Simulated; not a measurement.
# F6TiRb2K, r2SCANh: a self-consistent calculation at fixed positions

Program: an electronic-structure code (development build), plane waves with its own PAW datasets. The cell is strained, with displaced atoms. It was generated, and needn't be a real material.

## Input

Lengths are in Å, energies in eV and positions fractional. Keys for the starting density, mixing and convergence are left out.

```yaml
crystal:
  lattice:
    - [0.044995, 4.569874, 4.49982]
    - [4.592784, 0.010264, 4.534551]
    - [4.569681, 4.581501, 0.033367]
  atoms:
    - { symbol: F, position: [0.771293, 0.228407, 0.211664] }
    - { symbol: F, position: [0.213981, 0.818212, 0.210806] }
    - { symbol: F, position: [0.237919, 0.746385, 0.816011] }
    - { symbol: F, position: [0.810179, 0.209597, 0.768407] }
    - { symbol: F, position: [0.180494, 0.266765, 0.786141] }
    - { symbol: F, position: [0.736329, 0.79591, 0.20587] }
    - { symbol: Ti, position: [0.977237, 0.005625, 0.998046] }
    - { symbol: Rb, position: [0.247674, 0.213039, 0.302968] }
    - { symbol: Rb, position: [0.755285, 0.773767, 0.730094] }
    - { symbol: K, position: [0.527702, 0.470232, 0.50144] }
kpoints:
  mp_grid: { grid: [2, 2, 2], shift: [0, 0, 0] }
magnetization:
  spin_polarized: false
scf:
  occupations: { method: fermi_dirac }
hamiltonian:
  pseudopotentials: { kind: paw }
  xc: r2scanh
basis:
  ecutwfc: 500
```

## Result

The hybrid ran on the mesh above. Its free energy and density were then corrected to a 4×4×4 mesh, by adding the change that an r2SCAN run showed between the two meshes.

- Free energy: -15474.0756 eV per cell, -1547.4076 eV per atom (its zero depends on the PAW datasets)
- Valence electrons: 81
- k-points at the start of the run: 8
- Spin: not polarised

Electrons near each atom are the smooth valence density's integral over a sphere (radii in Å: F 0.96, Ti 1.40, Rb 1.40, K 1.40). The spheres may overlap, only waves up to 11 Å⁻¹ are summed, and the values aren't ionic charges.

| Atom | Electrons |
|---|---|
| F 1 | 6.76 |
| F 2 | 6.73 |
| F 3 | 6.73 |
| F 4 | 6.80 |
| F 5 | 6.73 |
| F 6 | 6.75 |
| Ti 7 | 11.44 |
| Rb 8 | 7.44 |
| Rb 9 | 7.43 |
| K 10 | 7.91 |

Long-wave Fourier components of the smooth valence density, as the integral over the cell of the density times exp(-iG·r), in electrons:

| h k l | d, Å | Re | Im |
|---|---|---|---|
| 1 1 1 | 5.280 | 8.31 | 0.71 |
| 0 1 0 | 5.264 | 11.5 | -2.08 |
| 0 0 1 | 5.228 | 9.45 | 0.33 |
| 1 0 0 | 5.210 | 10.3 | 2.71 |
| 1 0 1 | 4.571 | 17.3 | 3.86 |
| 0 1 1 | 4.558 | 16.8 | -0.66 |
| 1 1 0 | 4.500 | 16.9 | -1.60 |
| 1 1 2 | 3.235 | 12.4 | 2.25 |
| 1 2 1 | 3.227 | 10.5 | 0.06 |
| 1 -1 0 | 3.220 | 11.2 | 5.22 |
| 0 1 -1 | 3.207 | 11.4 | 7.67 |
| 2 1 1 | 3.206 | 12.0 | -2.55 |
| 1 0 -1 | 3.179 | 11.9 | -3.76 |
| 1 2 2 | 2.761 | -6.64 | 0.30 |

This state isn't known to be the ground state.
